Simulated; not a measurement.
# Ti2, r2SCAN: a self-consistent calculation at fixed positions

Program: an electronic-structure code (development build), plane waves with its own PAW datasets. The cell is strained, with displaced atoms. It was generated, and needn't be a real material.

## Input

Lengths are in Å, energies in eV and positions fractional. Keys for the starting density, mixing and convergence are left out.

```yaml
crystal:
  lattice:
    - [2.918923, 0.043326, 0.005424]
    - [-1.42194, 2.469969, 0.026399]
    - [0.008709, 0.053975, 4.645996]
  atoms:
    - { symbol: Ti, position: [0.41649, 0.746106, 0.271005] }
    - { symbol: Ti, position: [0.601203, 0.257151, 0.720882] }
kpoints:
  mp_grid: { grid: [7, 7, 4], shift: [0.0, 0.5, 0.0] }
magnetization:
  spin_polarized: false
scf:
  occupations: { method: methfessel_paxton, width: 0.0595 }
  lower_state_search: "off"
hamiltonian:
  pseudopotentials: { kind: paw }
  xc: r2scan
basis:
  ecutwfc: 500
```

## Result

- Free energy: -5008.4592 eV per cell, -2504.2296 eV per atom (its zero depends on the PAW datasets)
- Energy extrapolated to zero smearing: -5008.4591 eV per cell
- Valence electrons: 24
- k-points at the start of the run: 99
- Spin: not polarised

Electrons near each atom are the smooth valence density's integral over a sphere (radii in Å: Ti 1.40). The spheres may overlap, only waves up to 11 Å⁻¹ are summed, and the values aren't ionic charges.

| Atom | Electrons |
|---|---|
| Ti 1 | 11.04 |
| Ti 2 | 11.04 |

Long-wave Fourier components of the smooth valence density, as its integral over the cell times exp(-iG·r), in electrons:

| h k l | d, Å | Re | Im |
|---|---|---|---|
| 0 0 1 | 4.645 | -3.03 | -0.08 |
| 1 0 0 | 2.551 | -10.5 | 0.58 |
| 0 1 0 | 2.490 | -0.52 | 0.01 |
| 1 -1 0 | 2.486 | -6.34 | 0.29 |
| 0 0 2 | 2.322 | -10.8 | -0.55 |
| 1 0 1 | 2.250 | -4.46 | 0.13 |
| 1 0 -1 | 2.222 | 7.29 | -0.59 |
| 0 1 1 | 2.216 | 10.7 | 0.16 |
| 1 -1 -1 | 2.200 | -8.13 | 0.58 |
| 1 -1 1 | 2.183 | 9.86 | -0.20 |
| 0 1 -1 | 2.174 | -10.4 | 0.37 |
| 1 0 2 | 1.730 | 7.63 | -0.04 |
| 0 1 2 | 1.718 | -2.06 | -0.08 |
| 1 0 -2 | 1.705 | 4.92 | -0.53 |

This state isn't known to be the ground state.
